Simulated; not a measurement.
# Cl12Cu2Ge2, a composed functional: a self-consistent calculation at fixed positions

Program: an electronic-structure code (development build), plane waves with its own PAW datasets. The cell is a known structure type with other elements put in, at an estimated volume. It was generated, and needn't be a real material.

## Input

Lengths are in Å, energies in eV and positions fractional. Keys for the starting density, mixing and convergence are left out.

```yaml
crystal:
  lattice:
    - [8.775479, 0.0, 0.0]
    - [0.0, 8.775479, 0.0]
    - [0.0, 0.0, 5.382799]
  atoms:
    - { symbol: Cl, position: [0.18, 0.68, 0.161] }
    - { symbol: Cl, position: [0.68, 0.82, 0.839] }
    - { symbol: Cl, position: [0.82, 0.32, 0.161] }
    - { symbol: Cl, position: [0.32, 0.18, 0.839] }
    - { symbol: Cu, position: [0.0, 0.5, 0.161] }
    - { symbol: Cu, position: [0.5, 0.0, 0.839] }
    - { symbol: Ge, position: [0.0, 0.0, 0.5] }
    - { symbol: Ge, position: [0.5, 0.5, 0.5] }
    - { symbol: Cl, position: [0.345, 0.579, 0.702] }
    - { symbol: Cl, position: [0.579, 0.655, 0.298] }
    - { symbol: Cl, position: [0.655, 0.421, 0.702] }
    - { symbol: Cl, position: [0.421, 0.345, 0.298] }
    - { symbol: Cl, position: [0.845, 0.921, 0.298] }
    - { symbol: Cl, position: [0.079, 0.845, 0.702] }
    - { symbol: Cl, position: [0.155, 0.079, 0.298] }
    - { symbol: Cl, position: [0.921, 0.155, 0.702] }
kpoints:
  mp_grid: { grid: [2, 2, 4], shift: [0.5, 0.5, 0.0] }
magnetization:
  spin_polarized: false
scf:
  occupations: { method: fermi_dirac }
  lower_state_search: "off"
hamiltonian:
  pseudopotentials: { kind: paw }
  xc: { exchange: r2scan, correlation: pbe }
basis:
  ecutwfc: 500
```

## Result

- Free energy: -34873.2420 eV per cell, -2179.5776 eV per atom (its zero depends on the PAW datasets)
- Energy extrapolated to zero smearing: -34873.0270 eV per cell
- Valence electrons: 150
- k-points at the start of the run: 3
- Spin: not polarised

Electrons near each atom are the smooth valence density's integral over a sphere (radii in Å: Cl 1.28, Cu 1.40, Ge 1.40). The spheres may overlap, only waves up to 11 Å⁻¹ are summed, and the values aren't ionic charges.

| Atom | Electrons |
|---|---|
| Cl 1 | 6.18 |
| Cl 2 | 6.18 |
| Cl 3 | 6.18 |
| Cl 4 | 6.18 |
| Cu 5 | 18.20 |
| Cu 6 | 18.20 |
| Ge 7 | 15.59 |
| Ge 8 | 15.59 |
| Cl 9 | 6.59 |
| Cl 10 | 6.59 |
| Cl 11 | 6.59 |
| Cl 12 | 6.59 |
| Cl 13 | 6.59 |
| Cl 14 | 6.59 |
| Cl 15 | 6.59 |
| Cl 16 | 6.59 |

Long-wave Fourier components of the smooth valence density, as its integral over the cell times exp(-iG·r), in electrons:

| h k l | d, Å | Re | Im |
|---|---|---|---|
| 1 1 0 | 6.205 | 9.16 | 0.00 |
| 1 -1 0 | 6.205 | 9.16 | 0.00 |
| 0 0 1 | 5.383 | -7.30 | 0.00 |
| 0 1 1 | 4.588 | 0.00 | 29.5 |
| 0 1 -1 | 4.588 | 0.00 | -29.5 |
| 1 0 1 | 4.588 | 0.00 | -29.5 |
| 1 0 -1 | 4.588 | 0.00 | 29.5 |
| 0 2 0 | 4.388 | 46.1 | 0.00 |
| 2 0 0 | 4.388 | 46.1 | 0.00 |
| 1 1 1 | 4.066 | -46.5 | 0.93 |
| 1 1 -1 | 4.066 | -46.5 | -0.93 |
| 1 -1 1 | 4.066 | -46.5 | -0.93 |
| 1 -1 -1 | 4.066 | -46.5 | 0.93 |
| 1 2 0 | 3.925 | -17.8 | 0.00 |

This state isn't known to be the ground state.
